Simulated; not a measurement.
# Ru8Zn24, r2SCAN: a self-consistent calculation at fixed positions

Program: an electronic-structure code (development build), plane waves with its own PAW datasets. The cell is a slab in vacuum. It was generated, and needn't be a real material.

## Input

Lengths are in Å, energies in eV and positions fractional. Keys for the starting density, mixing and convergence are left out.

```yaml
crystal:
  lattice:
    - [5.324575, 0.0, 0.0]
    - [0.104965, -8.133342, 0.0]
    - [0.0, 0.0, 20.960697]
  atoms:
    - { symbol: Ru, position: [0.688973, 0.141685, 0.105327] }
    - { symbol: Ru, position: [0.188037, 0.05181, 0.220801] }
    - { symbol: Ru, position: [0.701004, 0.945826, 0.340514] }
    - { symbol: Ru, position: [0.20576, 0.846613, 0.45627] }
    - { symbol: Ru, position: [0.694511, 0.725384, 0.04638] }
    - { symbol: Ru, position: [0.18445, 0.618073, 0.164263] }
    - { symbol: Ru, position: [0.691726, 0.521943, 0.284181] }
    - { symbol: Ru, position: [0.200061, 0.417844, 0.400801] }
    - { symbol: Zn, position: [0.940612, 0.989181, 0.012886] }
    - { symbol: Zn, position: [0.433398, 0.889548, 0.132295] }
    - { symbol: Zn, position: [0.952826, 0.789421, 0.250577] }
    - { symbol: Zn, position: [0.442614, 0.677787, 0.370073] }
    - { symbol: Zn, position: [0.436548, 0.994236, 0.014607] }
    - { symbol: Zn, position: [0.944046, 0.888787, 0.133287] }
    - { symbol: Zn, position: [0.444669, 0.78217, 0.255079] }
    - { symbol: Zn, position: [0.948233, 0.686489, 0.369732] }
    - { symbol: Zn, position: [0.939801, 0.43772, 0.075139] }
    - { symbol: Zn, position: [0.451337, 0.33365, 0.192824] }
    - { symbol: Zn, position: [0.957013, 0.23776, 0.312629] }
    - { symbol: Zn, position: [0.449998, 0.130787, 0.4289] }
    - { symbol: Zn, position: [0.44415, 0.436088, 0.075353] }
    - { symbol: Zn, position: [0.943255, 0.33464, 0.188682] }
    - { symbol: Zn, position: [0.44385, 0.238552, 0.308917] }
    - { symbol: Zn, position: [0.949424, 0.130128, 0.431913] }
    - { symbol: Zn, position: [0.192238, 0.168608, 0.103443] }
    - { symbol: Zn, position: [0.697855, 0.065458, 0.222219] }
    - { symbol: Zn, position: [0.187189, 0.96562, 0.343057] }
    - { symbol: Zn, position: [0.690199, 0.864929, 0.459412] }
    - { symbol: Zn, position: [0.196132, 0.705197, 0.046142] }
    - { symbol: Zn, position: [0.683622, 0.602329, 0.163428] }
    - { symbol: Zn, position: [0.204209, 0.503631, 0.282865] }
    - { symbol: Zn, position: [0.704244, 0.407485, 0.401142] }
kpoints:
  mp_grid: { grid: [4, 3, 1], shift: [0.5, 0.5, 0.0] }
magnetization:
  spin_polarized: false
scf:
  occupations: { method: fermi_dirac, width: 0.0811 }
  lower_state_search: "off"
hamiltonian:
  pseudopotentials: { kind: paw }
  xc: r2scan
basis:
  ecutwfc: 500
```

## Result

- Free energy: -126937.1314 eV per cell, -3966.7854 eV per atom (its zero depends on the PAW datasets)
- Energy extrapolated to zero smearing: -126936.9540 eV per cell
- Valence electrons: 416
- k-points at the start of the run: 6
- Spin: not polarised

Electrons near each atom are the smooth valence density's integral over a sphere (radii in Å: Ru 1.40, Zn 1.40). The spheres may overlap, only waves up to 11 Å⁻¹ are summed, and the values aren't ionic charges.

| Atom | Electrons |
|---|---|
| Ru 1 | 15.21 |
| Ru 2 | 15.25 |
| Ru 3 | 15.24 |
| Ru 4 | 15.00 |
| Ru 5 | 15.08 |
| Ru 6 | 15.25 |
| Ru 7 | 15.25 |
| Ru 8 | 15.06 |
| Zn 9 | 11.25 |
| Zn 10 | 11.68 |
| Zn 11 | 11.69 |
| Zn 12 | 11.67 |
| Zn 13 | 11.28 |
| Zn 14 | 11.72 |
| Zn 15 | 11.66 |
| Zn 16 | 11.64 |
| Zn 17 | 11.39 |
| Zn 18 | 11.61 |
| Zn 19 | 11.55 |
| Zn 20 | 11.37 |
| Zn 21 | 11.38 |
| Zn 22 | 11.60 |
| Zn 23 | 11.56 |
| Zn 24 | 11.36 |
| Zn 25 | 11.54 |
| Zn 26 | 11.63 |
| Zn 27 | 11.63 |
| Zn 28 | 11.30 |
| Zn 29 | 11.39 |
| Zn 30 | 11.59 |
| Zn 31 | 11.65 |
| Zn 32 | 11.39 |

Long-wave Fourier components of the smooth valence density, as the integral over the cell of the density times exp(-iG·r), in electrons:

| h k l | d, Å | Re | Im |
|---|---|---|---|
| 0 0 1 | 20.961 | 19.9 | -276 |
| 0 0 2 | 10.480 | -21.6 | -3.05 |
| 0 1 0 | 8.133 | 26.9 | 19.4 |
| 0 1 1 | 7.582 | 1.67 | 3.88 |
| 0 1 -1 | 7.582 | -4.88 | 8.19 |
| 0 0 3 | 6.987 | 17.8 | -84.1 |
| 0 1 2 | 6.425 | 26.6 | 19.7 |
| 0 1 -2 | 6.425 | 25.1 | 11.7 |
| 1 0 0 | 5.324 | 0.19 | -1.84 |
| 0 1 3 | 5.300 | -1.30 | 2.98 |
| 0 1 -3 | 5.300 | -6.96 | 14.6 |
| 0 0 4 | 5.240 | -22.9 | -4.97 |
| 1 0 1 | 5.160 | -2.76 | 5.68 |
| 1 0 -1 | 5.160 | -0.02 | 6.62 |

This state isn't known to be the ground state.
